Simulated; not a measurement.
# BiNaF6Hf2Zn4, r2SCAN: a self-consistent calculation at fixed positions

Program: an electronic-structure code (development build), plane waves with its own PAW datasets. The cell is a stack of two films. It was generated, and needn't be a real material.

## Input

Lengths are in Å, energies in eV and positions fractional. Keys for the starting density, mixing and convergence are left out.

```yaml
crystal:
  lattice:
    - [5.037882, -0.06816, 0.065069]
    - [-2.581547, 4.872211, 0.024433]
    - [0.118376, 0.11283, 9.754624]
  atoms:
    - { symbol: Bi, position: [0.97626, 0.426248, 0.018977] }
    - { symbol: Na, position: [0.687844, 0.775846, 0.292415] }
    - { symbol: F, position: [0.021368, 0.571518, 0.256168] }
    - { symbol: F, position: [0.436053, 0.643961, 0.082724] }
    - { symbol: F, position: [0.368554, 0.462, 0.460306] }
    - { symbol: F, position: [0.43936, 0.996284, 0.349316] }
    - { symbol: F, position: [0.654816, 0.16211, 0.041983] }
    - { symbol: F, position: [0.990953, 0.113206, 0.148519] }
    - { symbol: Hf, position: [0.246719, 0.473065, 0.788366] }
    - { symbol: Hf, position: [0.897696, 0.864497, 0.889394] }
    - { symbol: Zn, position: [0.273215, 0.009965, 0.642797] }
    - { symbol: Zn, position: [0.727183, 0.043711, 0.635941] }
    - { symbol: Zn, position: [0.549963, 0.144807, 0.830315] }
    - { symbol: Zn, position: [0.703784, 0.517536, 0.645075] }
kpoints:
  mp_grid: { grid: [4, 4, 2], shift: [0.5, 0.0, 0.0] }
magnetization:
  spin_polarized: false
scf:
  occupations: { method: methfessel_paxton, width: 0.1217 }
  lower_state_search: "off"
hamiltonian:
  pseudopotentials: { kind: paw }
  xc: r2scan
basis:
  ecutwfc: 500
```

## Result

- Free energy: -63516.1279 eV per cell, -4536.8663 eV per atom (its zero depends on the PAW datasets)
- Energy extrapolated to zero smearing: -63516.1277 eV per cell
- Valence electrons: 166
- k-points at the start of the run: 16
- Spin: not polarised

Electrons near each atom are the smooth valence density's integral over a sphere (radii in Å: Bi 1.40, Na 1.40, F 0.96, Hf 1.40, Zn 1.40). The spheres may overlap, only waves up to 11 Å⁻¹ are summed, and the values aren't ionic charges.

| Atom | Electrons |
|---|---|
| Bi 1 | 14.39 |
| Na 2 | 8.37 |
| F 3 | 6.59 |
| F 4 | 6.70 |
| F 5 | 6.58 |
| F 6 | 6.56 |
| F 7 | 7.21 |
| F 8 | 6.71 |
| Hf 9 | 24.07 |
| Hf 10 | 23.81 |
| Zn 11 | 11.46 |
| Zn 12 | 11.40 |
| Zn 13 | 11.78 |
| Zn 14 | 11.30 |

Long-wave Fourier components of the smooth valence density, as its integral over the cell times exp(-iG·r), in electrons:

| h k l | d, Å | Re | Im |
|---|---|---|---|
| 0 0 1 | 9.750 | 25.8 | 41.6 |
| 0 0 2 | 4.875 | -19.6 | 6.86 |
| 0 1 0 | 4.836 | -1.09 | 1.64 |
| 1 -1 0 | 4.516 | 3.95 | 17.8 |
| 1 0 0 | 4.418 | 2.70 | 7.58 |
| 0 1 1 | 4.374 | 6.34 | 0.73 |
| 0 1 -1 | 4.292 | -11.0 | -0.18 |
| 1 -1 1 | 4.117 | 1.92 | 22.0 |
| 1 -1 -1 | 4.080 | -4.80 | 2.40 |
| 1 0 1 | 4.075 | 30.6 | 6.83 |
| 1 0 -1 | 3.975 | 19.4 | 9.81 |
| 0 1 2 | 3.475 | -11.0 | -3.53 |
| 0 1 -2 | 3.393 | 18.0 | -6.67 |
| 1 -1 2 | 3.333 | -3.97 | 7.84 |

This state isn't known to be the ground state.
